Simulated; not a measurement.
# Te4Se5La, a composed functional: a self-consistent calculation at fixed positions

Program: an electronic-structure code (development build), plane waves with its own PAW datasets. The system is an isolated atom, molecule or cluster in a periodic box.

## Input

Lengths are in Å, energies in eV and positions fractional. Keys for the starting density, mixing and convergence are left out.

```yaml
crystal:
  lattice:
    - [14.881621, 0.0, 0.0]
    - [0.0, 15.871965, 0.0]
    - [0.0, 0.0, 15.29483]
  atoms:
    - { symbol: Te, position: [0.491243451, 0.40856415, 0.329430074] }
    - { symbol: Se, position: [0.338577146, 0.571381876, 0.421390506] }
    - { symbol: Se, position: [0.606656354, 0.614338789, 0.381178783] }
    - { symbol: Te, position: [0.381781771, 0.344373446, 0.466627964] }
    - { symbol: Te, position: [0.544475864, 0.317451354, 0.571798637] }
    - { symbol: Se, position: [0.490263958, 0.682548646, 0.580173738] }
    - { symbol: Se, position: [0.394388455, 0.486577993, 0.670569926] }
    - { symbol: La, position: [0.504463608, 0.513791704, 0.510247324] }
    - { symbol: Te, position: [0.659384185, 0.383382436, 0.430170342] }
    - { symbol: Se, position: [0.661422854, 0.523480576, 0.631689752] }
kpoints:
  mp_grid: { grid: [1, 1, 1], shift: [0.0, 0.0, 0.0] }
magnetization:
  spin_polarized: true
scf:
  occupations: { method: cold, width: 0.0176 }
hamiltonian:
  pseudopotentials: { kind: paw }
  xc:
    exchange: { pbe: { weight: 1.0, kappa: 0.579, mu: 0.1492 } }
    correlation: pbe
basis:
  ecutwfc: 420
```

## Result

- Free energy: -60967.4677 eV per cell, -6096.7468 eV per atom (its zero depends on the PAW datasets)
- Energy extrapolated to zero smearing: -60967.4677 eV per cell
- Valence electrons: 155
- k-points at the start of the run: 1
- Spin: collinear
- Total spin moment of the cell: about 7.0 μB

Electrons near each atom are the smooth valence density's integral over a sphere (radii in Å: Te 1.40, Se 1.40, La 1.40). The spheres may overlap, only waves up to 11 Å⁻¹ are summed, and the values aren't ionic charges. The spin moments are the program's own, from other spheres that don't overlap.

| Atom | Electrons | Spin moment, μB |
|---|---|---|
| Te 1 | 13.95 | 0.09 |
| Se 2 | 14.63 | 0.84 |
| Se 3 | 14.63 | 0.89 |
| Te 4 | 13.95 | 0.10 |
| Te 5 | 13.92 | 0.10 |
| Se 6 | 14.61 | 1.01 |
| Se 7 | 14.63 | 0.93 |
| La 8 | 8.28 | 0.00 |
| Te 9 | 13.92 | 0.10 |
| Se 10 | 14.62 | 0.89 |

Long-wave Fourier components of the smooth valence density, as its integral over the cell times exp(-iG·r), in electrons:

| h k l | d, Å | Re | Im |
|---|---|---|---|
| 0 1 0 | 15.872 | -114 | -12.3 |
| 0 0 1 | 15.295 | -119 | -1.14 |
| 1 0 0 | 14.882 | -118 | 5.42 |
| 0 1 1 | 11.014 | 79.0 | 11.2 |
| 0 1 -1 | 11.014 | 89.8 | 9.36 |
| 1 1 0 | 10.856 | 84.9 | 6.03 |
| 1 -1 0 | 10.856 | 83.2 | -13.1 |
| 1 0 1 | 10.666 | 89.7 | -4.14 |
| 1 0 -1 | 10.666 | 89.4 | -4.20 |
| 1 1 1 | 8.853 | -58.0 | -5.52 |
| 1 1 -1 | 8.853 | -69.2 | -2.36 |
| 1 -1 1 | 8.853 | -64.6 | 8.55 |
| 1 -1 -1 | 8.853 | -54.6 | 12.0 |
| 0 2 0 | 7.936 | 32.2 | 10.6 |

This state isn't known to be the ground state.
